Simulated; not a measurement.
# ErSe2Tl, r2SCAN: a self-consistent calculation at fixed positions

Program: an electronic-structure code (development build), plane waves with its own PAW datasets. The cell is a known structure type with other elements put in, then strained and with its atoms displaced. It was generated, and needn't be a real material.

## Input

Lengths are in Å, energies in eV and positions fractional. Keys for the starting density, mixing and convergence are left out.

```yaml
crystal:
  lattice:
    - [2.048272, 3.526015, -0.048335]
    - [-2.089149, 3.549616, 0.005892]
    - [-0.088778, -2.404819, 7.583209]
  atoms:
    - { symbol: Er, position: [0.999269, 0.001124, 0.002465] }
    - { symbol: Se, position: [0.299031, 0.258144, 0.824075] }
    - { symbol: Se, position: [0.726767, 0.745031, 0.197768] }
    - { symbol: Tl, position: [0.521052, 0.535812, 0.512008] }
kpoints:
  mp_grid: { grid: [5, 5, 3], shift: [0.5, 0.0, 0.5] }
magnetization:
  spin_polarized: false
scf:
  occupations: { method: fermi_dirac }
  lower_state_search: standard
hamiltonian:
  pseudopotentials: { kind: paw }
  xc: r2scan
basis:
  ecutwfc: 500
```

## Result

- Free energy: -34517.0521 eV per cell, -8629.2630 eV per atom (its zero depends on the PAW datasets)
- Energy extrapolated to zero smearing: -34516.8775 eV per cell
- Valence electrons: 67
- k-points at the start of the run: 38
- Spin: not polarised

Electrons near each atom are the smooth valence density's integral over a sphere (radii in Å: Er 1.40, Se 1.40, Tl 1.40). The spheres may overlap, only waves up to 11 Å⁻¹ are summed, and the values aren't ionic charges.

| Atom | Electrons |
|---|---|
| Er 1 | 20.03 |
| Se 2 | 15.20 |
| Se 3 | 15.13 |
| Tl 4 | 11.15 |

Long-wave Fourier components of the smooth valence density, as its integral over the cell times exp(-iG·r), in electrons:

| h k l | d, Å | Re | Im |
|---|---|---|---|
| 0 0 1 | 7.567 | 20.3 | -0.26 |
| 0 0 2 | 3.783 | 7.51 | 0.61 |
| 0 1 0 | 3.554 | 7.05 | 1.68 |
| 1 1 -1 | 3.502 | 5.04 | 2.50 |
| 1 0 0 | 3.494 | 2.46 | 1.56 |
| 1 0 -1 | 3.419 | 0.13 | 0.17 |
| 0 1 -1 | 3.405 | 1.22 | -2.33 |
| 1 1 0 | 3.365 | 0.22 | -0.68 |
| 0 1 1 | 3.057 | 41.5 | -4.00 |
| 1 1 -2 | 3.019 | 40.4 | -0.12 |
| 1 0 1 | 2.973 | 38.6 | -4.21 |
| 1 0 -2 | 2.838 | -3.84 | -0.25 |
| 0 1 -2 | 2.793 | -6.72 | -1.01 |
| 1 1 1 | 2.774 | -4.65 | 4.46 |

This state isn't known to be the ground state.
